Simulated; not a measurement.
# Zr2Pd6B6, r2SCAN: a self-consistent calculation at fixed positions

Program: an electronic-structure code (development build), plane waves with its own PAW datasets. The cell is a known structure type with other elements put in, at an estimated volume. It was generated, and needn't be a real material.

## Input

Lengths are in Å, energies in eV and positions fractional. Keys for the starting density, mixing and convergence are left out.

```yaml
crystal:
  lattice:
    - [3.456176, 0.0, 0.0]
    - [1.728088, -7.048416, 0.0]
    - [0.0, 0.0, -6.380786]
  atoms:
    - { symbol: Zr, position: [0.01166, 0.97668, 0.75] }
    - { symbol: Zr, position: [0.98834, 0.02332, 0.25] }
    - { symbol: Pd, position: [0.17553, 0.64894, 0.44708] }
    - { symbol: Pd, position: [0.82447, 0.35106, 0.94708] }
    - { symbol: Pd, position: [0.82447, 0.35106, 0.55292] }
    - { symbol: Pd, position: [0.17553, 0.64894, 0.05292] }
    - { symbol: Pd, position: [0.66047, 0.67906, 0.75] }
    - { symbol: Pd, position: [0.33953, 0.32094, 0.25] }
    - { symbol: B, position: [0.42602, 0.14796, 0.96752] }
    - { symbol: B, position: [0.57398, 0.85204, 0.46752] }
    - { symbol: B, position: [0.57398, 0.85204, 0.03248] }
    - { symbol: B, position: [0.42602, 0.14796, 0.53248] }
    - { symbol: B, position: [0.26196, 0.47608, 0.75] }
    - { symbol: B, position: [0.73804, 0.52392, 0.25] }
kpoints:
  mp_grid: { grid: [5, 3, 3], shift: [0.0, 0.5, 0.0] }
magnetization:
  spin_polarized: false
scf:
  occupations: { method: fermi_dirac }
  lower_state_search: "off"
hamiltonian:
  pseudopotentials: { kind: paw }
  xc: r2scan
basis:
  ecutwfc: 500
```

## Result

- Free energy: -51245.1672 eV per cell, -3660.3691 eV per atom (its zero depends on the PAW datasets)
- Energy extrapolated to zero smearing: -51245.0919 eV per cell
- Valence electrons: 150
- k-points at the start of the run: 16
- Spin: not polarised

Electrons near each atom are the smooth valence density's integral over a sphere (radii in Å: Zr 1.40, Pd 1.40, B 1.15). The spheres may overlap, only waves up to 11 Å⁻¹ are summed, and the values aren't ionic charges.

| Atom | Electrons |
|---|---|
| Zr 1 | 10.25 |
| Zr 2 | 10.25 |
| Pd 3 | 17.91 |
| Pd 4 | 17.91 |
| Pd 5 | 17.91 |
| Pd 6 | 17.91 |
| Pd 7 | 18.08 |
| Pd 8 | 18.08 |
| B 9 | 2.85 |
| B 10 | 2.85 |
| B 11 | 2.85 |
| B 12 | 2.85 |
| B 13 | 2.86 |
| B 14 | 2.86 |

Long-wave Fourier components of the smooth valence density, as its integral over the cell times exp(-iG·r), in electrons:

| h k l | d, Å | Re | Im |
|---|---|---|---|
| 0 1 0 | 7.048 | -31.7 | 0.00 |
| 0 1 1 | 4.730 | -11.7 | 0.00 |
| 0 1 -1 | 4.730 | 11.7 | 0.00 |
| 0 2 0 | 3.524 | -17.1 | 0.00 |
| 1 0 0 | 3.357 | 16.7 | 0.00 |
| 1 1 0 | 3.357 | 16.7 | 0.00 |
| 0 0 2 | 3.190 | 3.79 | 0.00 |
| 0 2 1 | 3.085 | 0.46 | 0.00 |
| 0 2 -1 | 3.085 | -0.46 | 0.00 |
| 1 0 1 | 2.971 | -29.1 | 0.00 |
| 1 0 -1 | 2.971 | 29.1 | 0.00 |
| 1 1 1 | 2.971 | 29.1 | 0.00 |
| 1 1 -1 | 2.971 | -29.1 | 0.00 |
| 0 1 2 | 2.906 | -17.3 | 0.00 |

This state isn't known to be the ground state.
